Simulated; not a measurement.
# EuKSe2, r2SCAN: a self-consistent calculation at fixed positions

Program: an electronic-structure code (development build), plane waves with its own PAW datasets. The cell is a known structure type with other elements put in, then strained and with its atoms displaced. It was generated, and needn't be a real material.

## Input

Lengths are in Å, energies in eV and positions fractional. Keys for the starting density, mixing and convergence are left out.

```yaml
crystal:
  lattice:
    - [4.322242, 0.004903, -0.001995]
    - [-2.156875, 3.743458, 0.002421]
    - [-2.163246, 1.249103, 7.674281]
  atoms:
    - { symbol: Eu, position: [0.500956, 0.503104, 0.500099] }
    - { symbol: K, position: [0.977064, 0.01667, 0.988634] }
    - { symbol: Se, position: [0.223363, 0.774546, 0.710131] }
    - { symbol: Se, position: [0.784048, 0.285128, 0.278241] }
kpoints:
  mp_grid: { grid: [5, 5, 3], shift: [0.5, 0.5, 0.0] }
magnetization:
  spin_polarized: false
scf:
  occupations: { method: fermi_dirac, width: 0.0141 }
  lower_state_search: standard
hamiltonian:
  pseudopotentials: { kind: paw }
  xc: r2scan
basis:
  ecutwfc: 500
```

## Result

- Free energy: -21279.3156 eV per cell, -5319.8289 eV per atom (its zero depends on the PAW datasets)
- Energy extrapolated to zero smearing: -21279.3156 eV per cell
- Valence electrons: 58
- k-points at the start of the run: 38
- Spin: not polarised

Electrons near each atom are the smooth valence density's integral over a sphere (radii in Å: Eu 1.40, K 1.40, Se 1.40). The spheres may overlap, only waves up to 11 Å⁻¹ are summed, and the values aren't ionic charges.

| Atom | Electrons |
|---|---|
| Eu 1 | 14.57 |
| K 2 | 7.85 |
| Se 3 | 15.10 |
| Se 4 | 15.07 |

Long-wave Fourier components of the smooth valence density, as its integral over the cell times exp(-iG·r), in electrons:

| h k l | d, Å | Re | Im |
|---|---|---|---|
| 0 0 1 | 7.673 | -13.6 | 0.33 |
| 0 0 2 | 3.836 | -5.39 | -0.82 |
| 1 0 0 | 3.699 | -0.59 | 0.80 |
| 0 1 0 | 3.697 | -6.08 | -0.25 |
| 1 -1 -1 | 3.692 | -3.94 | 1.08 |
| 1 0 -1 | 3.564 | -7.54 | 1.82 |
| 0 1 1 | 3.563 | -6.56 | 3.14 |
| 1 -1 0 | 3.556 | -7.12 | -2.35 |
| 1 0 1 | 3.140 | 35.8 | 1.33 |
| 0 1 -1 | 3.138 | 36.7 | -6.04 |
| 1 -1 -2 | 3.138 | 36.8 | 2.68 |
| 1 0 -2 | 2.907 | 0.66 | -0.43 |
| 0 1 2 | 2.907 | 5.10 | -0.73 |
| 1 -1 1 | 2.901 | 3.00 | 2.99 |

This state isn't known to be the ground state.
